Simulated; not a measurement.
# CeB6, PBE: a self-consistent calculation at fixed positions

Program: an electronic-structure code (development build), plane waves with its own PAW datasets. The cell matches entry 2104216 of the Crystallography Open Database, at 1.036 times its volume per atom.

## Input

Lengths are in Å, energies in eV and positions fractional. Keys for the starting density, mixing and convergence are left out.

```yaml
crystal:
  lattice:
    - [4.19870506, 0.0, 0.0]
    - [0.0, 4.19870506, 0.0]
    - [0.0, 0.0, 4.19870506]
  atoms:
    - { symbol: Ce, position: [0.5, 0.5, 0.5] }
    - { symbol: B, position: [0.0, 0.0, 0.3019] }
    - { symbol: B, position: [0.0, 0.0, 0.6981] }
    - { symbol: B, position: [0.3019, 0.0, 0.0] }
    - { symbol: B, position: [0.6981, 0.0, 0.0] }
    - { symbol: B, position: [0.0, 0.3019, 0.0] }
    - { symbol: B, position: [0.0, 0.6981, 0.0] }
kpoints:
  mp_grid: { grid: [4, 4, 4], shift: [0.5, 0.5, 0.5] }
magnetization:
  spin_polarized: true
scf:
  occupations: { method: fermi_dirac }
hamiltonian:
  pseudopotentials: { kind: paw }
  xc: pbe
basis:
  ecutwfc: 420
```

## Result

- Free energy: -7514.6754 eV per cell, -1073.5251 eV per atom (its zero depends on the PAW datasets)
- Energy extrapolated to zero smearing: -7514.5764 eV per cell
- Valence electrons: 30
- k-points at the start of the run: 4
- Spin: collinear
- Total spin moment of the cell: about 1.1 μB

Electrons near each atom are the smooth valence density's integral over a sphere (radii in Å: Ce 1.40, B 1.15). The spheres may overlap, only waves up to 11 Å⁻¹ are summed, and the values aren't ionic charges. The spin moments are the program's own, from other spheres that don't overlap.

| Atom | Electrons | Spin moment, μB |
|---|---|---|
| Ce 1 | 9.26 | 0.96 |
| B 2 | 3.47 | 0.00 |
| B 3 | 3.47 | 0.00 |
| B 4 | 3.47 | 0.00 |
| B 5 | 3.47 | 0.00 |
| B 6 | 3.47 | 0.00 |
| B 7 | 3.47 | 0.00 |

Long-wave Fourier components of the smooth valence density, as its integral over the cell times exp(-iG·r), in electrons:

| h k l | d, Å | Re | Im |
|---|---|---|---|
| 0 0 1 | 4.199 | -0.17 | 0.00 |
| 0 1 0 | 4.199 | -0.17 | 0.00 |
| 1 0 0 | 4.199 | -0.17 | 0.00 |
| 0 1 1 | 2.969 | 5.45 | 0.00 |
| 0 1 -1 | 2.969 | 5.45 | 0.00 |
| 1 0 1 | 2.969 | 5.45 | 0.00 |
| 1 0 -1 | 2.969 | 5.45 | 0.00 |
| 1 1 0 | 2.969 | 5.45 | 0.00 |
| 1 -1 0 | 2.969 | 5.45 | 0.00 |
| 1 1 1 | 2.424 | -4.88 | 0.00 |
| 1 1 -1 | 2.424 | -4.88 | 0.00 |
| 1 -1 1 | 2.424 | -4.88 | 0.00 |
| 1 -1 -1 | 2.424 | -4.88 | 0.00 |
| 0 0 2 | 2.099 | 3.48 | 0.00 |

This state isn't known to be the ground state. An open f shell has many self-consistent states, and a run often ends in a higher one.
